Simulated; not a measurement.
# N8, a composed functional: a self-consistent calculation at fixed positions

Program: an electronic-structure code (development build), plane waves with its own PAW datasets. The cell is strained, with displaced atoms. It was generated, and needn't be a real material.

## Input

Lengths are in Å, energies in eV and positions fractional. Keys for the starting density, mixing and convergence are left out.

```yaml
crystal:
  lattice:
    - [5.67109068, 0.03389574, -0.00943804]
    - [0.03389574, 5.66076481, -0.02471387]
    - [-0.00943804, -0.02471387, 5.72682385]
  atoms:
    - { symbol: "N", position: [0.04746024, 0.04443821, 0.04458693] }
    - { symbol: "N", position: [0.45119903, 0.95556957, 0.55256938] }
    - { symbol: "N", position: [0.53709289, 0.42927823, 0.95009905] }
    - { symbol: "N", position: [0.94079919, 0.54970389, 0.45839725] }
    - { symbol: "N", position: [0.96135084, 0.95406346, 0.93302748] }
    - { symbol: "N", position: [0.57105773, 0.05250398, 0.45651464] }
    - { symbol: "N", position: [0.44510628, 0.56235977, 0.05370636] }
    - { symbol: "N", position: [0.0404818, 0.44765406, 0.5472338] }
kpoints:
  mp_grid: { grid: [3, 3, 3], shift: [0.0, 0.5, 0.5] }
magnetization:
  spin_polarized: false
scf:
  occupations: { method: gaussian, width: 0.031 }
  lower_state_search: "off"
hamiltonian:
  pseudopotentials: { kind: paw }
  xc: { exchange: r2scan, correlation: pbe }
basis:
  ecutwfc: 500
```

## Result

- Free energy: -3074.3442 eV per cell, -384.2930 eV per atom (its zero depends on the PAW datasets)
- Energy extrapolated to zero smearing: -3074.3442 eV per cell
- Valence electrons: 40
- k-points at the start of the run: 14
- Spin: not polarised

Electrons near each atom are the smooth valence density's integral over a sphere (radii in Å: N 1.02). The spheres may overlap, only waves up to 11 Å⁻¹ are summed, and the values aren't ionic charges.

| Atom | Electrons |
|---|---|
| N 1 | 6.16 |
| N 2 | 5.78 |
| N 3 | 5.60 |
| N 4 | 6.16 |
| N 5 | 6.16 |
| N 6 | 5.78 |
| N 7 | 5.60 |
| N 8 | 6.16 |

Long-wave Fourier components of the smooth valence density, as its integral over the cell times exp(-iG·r), in electrons:

| h k l | d, Å | Re | Im |
|---|---|---|---|
| 0 0 1 | 5.727 | -0.32 | 0.87 |
| 1 0 0 | 5.671 | 0.32 | 0.36 |
| 0 1 0 | 5.660 | 0.51 | -0.45 |
| 0 1 -1 | 4.043 | 0.12 | -0.67 |
| 1 0 -1 | 4.036 | -0.35 | -2.05 |
| 1 1 0 | 4.030 | 0.50 | 0.52 |
| 1 0 1 | 4.023 | -0.17 | -1.11 |
| 0 1 1 | 4.008 | 0.62 | 0.73 |
| 1 -1 0 | 3.982 | -0.29 | -0.05 |
| 1 1 -1 | 3.309 | 24.3 | 0.33 |
| 1 1 1 | 3.283 | 23.5 | 0.17 |
| 1 -1 1 | 3.275 | 23.9 | 0.00 |
| 1 -1 -1 | 3.264 | 22.9 | -0.19 |
| 0 0 2 | 2.863 | 20.0 | 0.07 |

This state isn't known to be the ground state.
